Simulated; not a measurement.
# B6, r2SCAN: a self-consistent calculation at fixed positions

Program: an electronic-structure code (development build), plane waves with its own PAW datasets. The cell is a known structure type with other elements put in, then strained and with its atoms displaced. It was generated, and needn't be a real material.

## Input

Lengths are in Å, energies in eV and positions fractional. Keys for the starting density, mixing and convergence are left out.

```yaml
crystal:
  lattice:
    - [4.247055, -0.131232, 0.081433]
    - [-0.080465, 2.583964, -0.007727]
    - [0.070863, -0.010967, 3.732713]
  atoms:
    - { symbol: B, position: [0.976758, 0.040159, 0.151502] }
    - { symbol: B, position: [0.511899, 0.479017, 0.844317] }
    - { symbol: B, position: [0.814422, 0.993939, 0.638698] }
    - { symbol: B, position: [0.191081, 0.001544, 0.612128] }
    - { symbol: B, position: [0.285143, 0.488749, 0.368369] }
    - { symbol: B, position: [0.694547, 0.469388, 0.388196] }
kpoints:
  mp_grid: { grid: [4, 7, 5], shift: [0.0, 0.0, 0.5] }
magnetization:
  spin_polarized: false
scf:
  occupations: { method: fermi_dirac }
  lower_state_search: "off"
hamiltonian:
  pseudopotentials: { kind: paw }
  xc: r2scan
basis:
  ecutwfc: 500
```

## Result

- Free energy: -932.5722 eV per cell, -155.4287 eV per atom (its zero depends on the PAW datasets)
- Energy extrapolated to zero smearing: -932.5529 eV per cell
- Valence electrons: 18
- k-points at the start of the run: 71
- Spin: not polarised

Electrons near each atom are the smooth valence density's integral over a sphere (radii in Å: B 1.15). The spheres may overlap, only waves up to 11 Å⁻¹ are summed, and the values aren't ionic charges.

| Atom | Electrons |
|---|---|
| B 1 | 2.90 |
| B 2 | 2.82 |
| B 3 | 3.72 |
| B 4 | 3.72 |
| B 5 | 3.59 |
| B 6 | 3.58 |

Long-wave Fourier components of the smooth valence density, as its integral over the cell times exp(-iG·r), in electrons:

| h k l | d, Å | Re | Im |
|---|---|---|---|
| 1 0 0 | 4.239 | 0.40 | 0.31 |
| 0 0 1 | 3.731 | -3.33 | 0.09 |
| 1 0 1 | 2.855 | -0.38 | -0.45 |
| 1 0 -1 | 2.749 | 0.05 | 0.92 |
| 0 1 0 | 2.580 | 0.05 | -0.67 |
| 1 -1 0 | 2.267 | 2.36 | 0.13 |
| 1 1 0 | 2.146 | 2.10 | 0.05 |
| 0 1 -1 | 2.126 | 0.22 | -0.95 |
| 2 0 0 | 2.119 | -0.96 | -0.03 |
| 0 1 1 | 2.118 | -0.24 | 0.94 |
| 1 -1 1 | 1.958 | 0.11 | 0.36 |
| 1 -1 -1 | 1.917 | -0.27 | -0.01 |
| 2 0 1 | 1.873 | 1.42 | 0.26 |
| 1 1 1 | 1.873 | -0.26 | 0.07 |

This state isn't known to be the ground state.
